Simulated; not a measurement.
# SbAgTe2, r2SCAN: a self-consistent calculation at fixed positions

Program: an electronic-structure code (development build), plane waves with its own PAW datasets. The cell is a known structure type with other elements put in, at an estimated volume. It was generated, and needn't be a real material.

## Input

Lengths are in Å, energies in eV and positions fractional. Keys for the starting density, mixing and convergence are left out.

```yaml
crystal:
  lattice:
    - [4.257557, 0.0, 0.0]
    - [-2.128778, 3.687155, 0.0]
    - [-2.128778, 1.229048, 6.91853]
  atoms:
    - { symbol: Sb, position: [0.5, 0.5, 0.5] }
    - { symbol: Ag, position: [0.0, 0.0, 0.0] }
    - { symbol: Te, position: [0.25, 0.75, 0.75] }
    - { symbol: Te, position: [0.75, 0.25, 0.25] }
kpoints:
  mp_grid: { grid: [5, 5, 3], shift: [0.5, 0.5, 0.5] }
magnetization:
  spin_polarized: false
scf:
  occupations: { method: methfessel_paxton, width: 0.267 }
  lower_state_search: "off"
hamiltonian:
  pseudopotentials: { kind: paw }
  xc: r2scan
basis:
  ecutwfc: 500
```

## Result

- Free energy: -28093.0234 eV per cell, -7023.2559 eV per atom (its zero depends on the PAW datasets)
- Energy extrapolated to zero smearing: -28093.0237 eV per cell
- Valence electrons: 66
- k-points at the start of the run: 24
- Spin: not polarised

Electrons near each atom are the smooth valence density's integral over a sphere (radii in Å: Sb 1.40, Ag 1.40, Te 1.40). The spheres may overlap, only waves up to 11 Å⁻¹ are summed, and the values aren't ionic charges.

| Atom | Electrons |
|---|---|
| Sb 1 | 12.97 |
| Ag 2 | 17.96 |
| Te 3 | 14.13 |
| Te 4 | 14.13 |

Long-wave Fourier components of the smooth valence density, as its integral over the cell times exp(-iG·r), in electrons:

| h k l | d, Å | Re | Im |
|---|---|---|---|
| 0 0 1 | 6.918 | 4.21 | 0.00 |
| 1 0 0 | 3.630 | 4.10 | 0.00 |
| 1 -1 -1 | 3.630 | 4.11 | 0.00 |
| 0 1 0 | 3.630 | 4.10 | 0.00 |
| 1 -1 0 | 3.474 | 2.62 | 0.00 |
| 1 0 -1 | 3.474 | 2.63 | 0.00 |
| 0 1 1 | 3.474 | 2.63 | 0.00 |
| 0 0 2 | 3.459 | 2.62 | 0.00 |
| 0 1 -1 | 3.006 | 40.3 | 0.00 |
| 1 0 1 | 3.006 | 40.3 | 0.00 |
| 1 -1 -2 | 3.006 | 40.3 | 0.00 |
| 0 1 2 | 2.757 | 3.67 | 0.00 |
| 1 0 -2 | 2.757 | 3.67 | 0.00 |
| 1 -1 1 | 2.757 | 3.66 | 0.00 |

This state isn't known to be the ground state.
